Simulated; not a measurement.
# HoPt, PBE: a self-consistent calculation at fixed positions

Program: an electronic-structure code (development build), plane waves with its own PAW datasets. The cell is disordered. It was generated, and needn't be a real material.

## Input

Lengths are in Å, energies in eV and positions fractional. Keys for the starting density, mixing and convergence are left out.

```yaml
crystal:
  lattice:
    - [4.013854, -0.234375, 0.665143]
    - [0.602205, 3.661958, -0.249833]
    - [0.631242, -0.496144, 2.924631]
  atoms:
    - { symbol: Ho, position: [0.910581, 0.750239, 0.740439] }
    - { symbol: Pt, position: [0.482929, 0.258291, 0.585034] }
kpoints:
  mp_grid: { grid: [5, 5, 7], shift: [0.0, 0.0, 0.0] }
magnetization:
  spin_polarized: false
scf:
  occupations: { method: gaussian, width: 0.1523 }
  lower_state_search: "off"
hamiltonian:
  pseudopotentials: { kind: paw }
  xc: pbe
basis:
  ecutwfc: 420
```

## Result

- Free energy: -23840.9940 eV per cell, -11920.4970 eV per atom (its zero depends on the PAW datasets)
- Energy extrapolated to zero smearing: -23840.8308 eV per cell
- Valence electrons: 39
- k-points at the start of the run: 88
- Spin: not polarised

Electrons near each atom are the smooth valence density's integral over a sphere (radii in Å: Ho 1.40, Pt 1.40). The spheres may overlap, only waves up to 11 Å⁻¹ are summed, and the values aren't ionic charges.

| Atom | Electrons |
|---|---|
| Ho 1 | 19.26 |
| Pt 2 | 17.10 |

Long-wave Fourier components of the smooth valence density, as its integral over the cell times exp(-iG·r), in electrons:

| h k l | d, Å | Re | Im |
|---|---|---|---|
| 1 0 0 | 3.722 | 0.23 | 6.88 |
| 0 1 0 | 3.591 | -0.62 | 2.57 |
| 1 1 0 | 2.852 | -7.54 | 21.4 |
| 1 0 1 | 2.796 | 1.68 | 6.31 |
| 0 0 1 | 2.730 | -9.26 | 17.7 |
| 0 1 -1 | 2.486 | 7.70 | 7.10 |
| 1 -1 0 | 2.380 | 7.31 | -17.7 |
| 1 -1 1 | 2.342 | 12.1 | 14.1 |
| 1 1 1 | 2.091 | -11.3 | -11.9 |
| 0 1 1 | 1.955 | -5.77 | 4.50 |
| 2 0 1 | 1.939 | -14.0 | 5.33 |
| 1 0 -1 | 1.874 | 8.68 | -4.25 |
| 1 1 -1 | 1.871 | 10.7 | -0.56 |
| 2 0 0 | 1.861 | 9.08 | 8.84 |

This state isn't known to be the ground state.
